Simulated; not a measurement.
# PtMn, PBE: a self-consistent calculation at fixed positions

Program: an electronic-structure code (development build), plane waves with its own PAW datasets. The cell matches entry 1523307 of the Crystallography Open Database, at 1.028 times its volume per atom.

## Input

Lengths are in Å, energies in eV and positions fractional. Keys for the starting density, mixing and convergence are left out.

```yaml
crystal:
  lattice:
    - [2.856012, 0.0, 0.0]
    - [0.0, 2.856012, 0.0]
    - [0.0, 0.0, 3.693642]
  atoms:
    - { symbol: Pt, position: [0.5, 0.5, 0.5] }
    - { symbol: Mn, position: [0.0, 0.0, 0.0] }
kpoints:
  mp_grid: { grid: [6, 6, 5], shift: [0.5, 0.5, 0.0] }
magnetization:
  spin_polarized: false
scf:
  occupations: { method: fermi_dirac }
  lower_state_search: "off"
hamiltonian:
  pseudopotentials: { kind: paw }
  xc: pbe
basis:
  ecutwfc: 420
```

## Result

- Free energy: -16421.5058 eV per cell, -8210.7529 eV per atom (its zero depends on the PAW datasets)
- Energy extrapolated to zero smearing: -16421.4248 eV per cell
- Valence electrons: 33
- k-points at the start of the run: 18
- Spin: not polarised

Electrons near each atom are the smooth valence density's integral over a sphere (radii in Å: Pt 1.40, Mn 1.40). The spheres may overlap, only waves up to 11 Å⁻¹ are summed, and the values aren't ionic charges.

| Atom | Electrons |
|---|---|
| Pt 1 | 16.97 |
| Mn 2 | 14.42 |

Long-wave Fourier components of the smooth valence density, as its integral over the cell times exp(-iG·r), in electrons:

| h k l | d, Å | Re | Im |
|---|---|---|---|
| 0 0 1 | 3.694 | -1.12 | 0.00 |
| 0 1 0 | 2.856 | -0.27 | 0.00 |
| 1 0 0 | 2.856 | -0.27 | 0.00 |
| 0 1 1 | 2.259 | 16.1 | 0.00 |
| 0 1 -1 | 2.259 | 16.1 | 0.00 |
| 1 0 1 | 2.259 | 16.1 | 0.00 |
| 1 0 -1 | 2.259 | 16.1 | 0.00 |
| 1 1 0 | 2.019 | 14.0 | 0.00 |
| 1 -1 0 | 2.019 | 14.0 | 0.00 |
| 0 0 2 | 1.847 | 12.3 | 0.00 |
| 1 1 1 | 1.772 | 1.50 | 0.00 |
| 1 1 -1 | 1.772 | 1.50 | 0.00 |
| 1 -1 1 | 1.772 | 1.50 | 0.00 |
| 1 -1 -1 | 1.772 | 1.50 | 0.00 |

This state isn't known to be the ground state.
